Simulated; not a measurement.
# Fe2H8K4, revPBE: a self-consistent calculation at fixed positions

Program: an electronic-structure code (development build), plane waves with its own PAW datasets. The cell is a known structure type with other elements put in, at an estimated volume. It was generated, and needn't be a real material.

## Input

Lengths are in Å, energies in eV and positions fractional. Keys for the starting density, mixing and convergence are left out.

```yaml
crystal:
  lattice:
    - [5.461632, 0.0, 0.0]
    - [0.0, 5.461632, 0.0]
    - [0.0, 0.0, 7.910659]
  atoms:
    - { symbol: Fe, position: [0.0, 0.0, 0.0] }
    - { symbol: Fe, position: [0.5, 0.5, 0.5] }
    - { symbol: H, position: [0.201, 0.201, 0.0] }
    - { symbol: H, position: [0.299, 0.701, 0.5] }
    - { symbol: H, position: [0.799, 0.799, 0.0] }
    - { symbol: H, position: [0.701, 0.299, 0.5] }
    - { symbol: H, position: [0.0, 0.0, 0.195] }
    - { symbol: H, position: [0.5, 0.5, 0.695] }
    - { symbol: H, position: [0.5, 0.5, 0.305] }
    - { symbol: H, position: [0.0, 0.0, 0.805] }
    - { symbol: K, position: [0.0, 0.5, 0.25] }
    - { symbol: K, position: [0.0, 0.5, 0.75] }
    - { symbol: K, position: [0.5, 0.0, 0.25] }
    - { symbol: K, position: [0.5, 0.0, 0.75] }
kpoints:
  mp_grid: { grid: [4, 4, 3], shift: [0.5, 0.5, 0.5] }
magnetization:
  spin_polarized: false
scf:
  occupations: { method: fermi_dirac }
  lower_state_search: "off"
hamiltonian:
  pseudopotentials: { kind: paw }
  xc: revpbe
basis:
  ecutwfc: 420
```

## Result

- Free energy: -15256.0812 eV per cell, -1089.7201 eV per atom (its zero depends on the PAW datasets)
- Energy extrapolated to zero smearing: -15255.6504 eV per cell
- Valence electrons: 76
- k-points at the start of the run: 6
- Spin: not polarised

Electrons near each atom are the smooth valence density's integral over a sphere (radii in Å: Fe 1.40, H 0.66, K 1.40). The spheres may overlap, only waves up to 11 Å⁻¹ are summed, and the values aren't ionic charges.

| Atom | Electrons |
|---|---|
| Fe 1 | 16.15 |
| Fe 2 | 16.15 |
| H 3 | 0.72 |
| H 4 | 0.72 |
| H 5 | 0.72 |
| H 6 | 0.72 |
| H 7 | 0.72 |
| H 8 | 0.72 |
| H 9 | 0.72 |
| H 10 | 0.72 |
| K 11 | 7.85 |
| K 12 | 7.85 |
| K 13 | 7.85 |
| K 14 | 7.85 |

Long-wave Fourier components of the smooth valence density, as its integral over the cell times exp(-iG·r), in electrons:

| h k l | d, Å | Re | Im |
|---|---|---|---|
| 0 1 1 | 4.495 | 29.6 | 0.00 |
| 0 1 -1 | 4.495 | 29.6 | 0.00 |
| 1 0 1 | 4.495 | 29.6 | 0.00 |
| 1 0 -1 | 4.495 | 29.6 | 0.00 |
| 0 0 2 | 3.955 | 1.76 | 0.00 |
| 1 1 0 | 3.862 | 5.31 | 0.00 |
| 1 -1 0 | 3.862 | 5.31 | 0.00 |
| 1 1 1 | 3.470 | -3.38 | 0.00 |
| 1 1 -1 | 3.470 | -3.38 | 0.00 |
| 1 -1 1 | 3.470 | 3.38 | 0.00 |
| 1 -1 -1 | 3.470 | 3.38 | 0.00 |
| 1 1 2 | 2.763 | 38.4 | 0.00 |
| 1 1 -2 | 2.763 | 38.4 | 0.00 |
| 1 -1 2 | 2.763 | 38.4 | 0.00 |

This state isn't known to be the ground state.
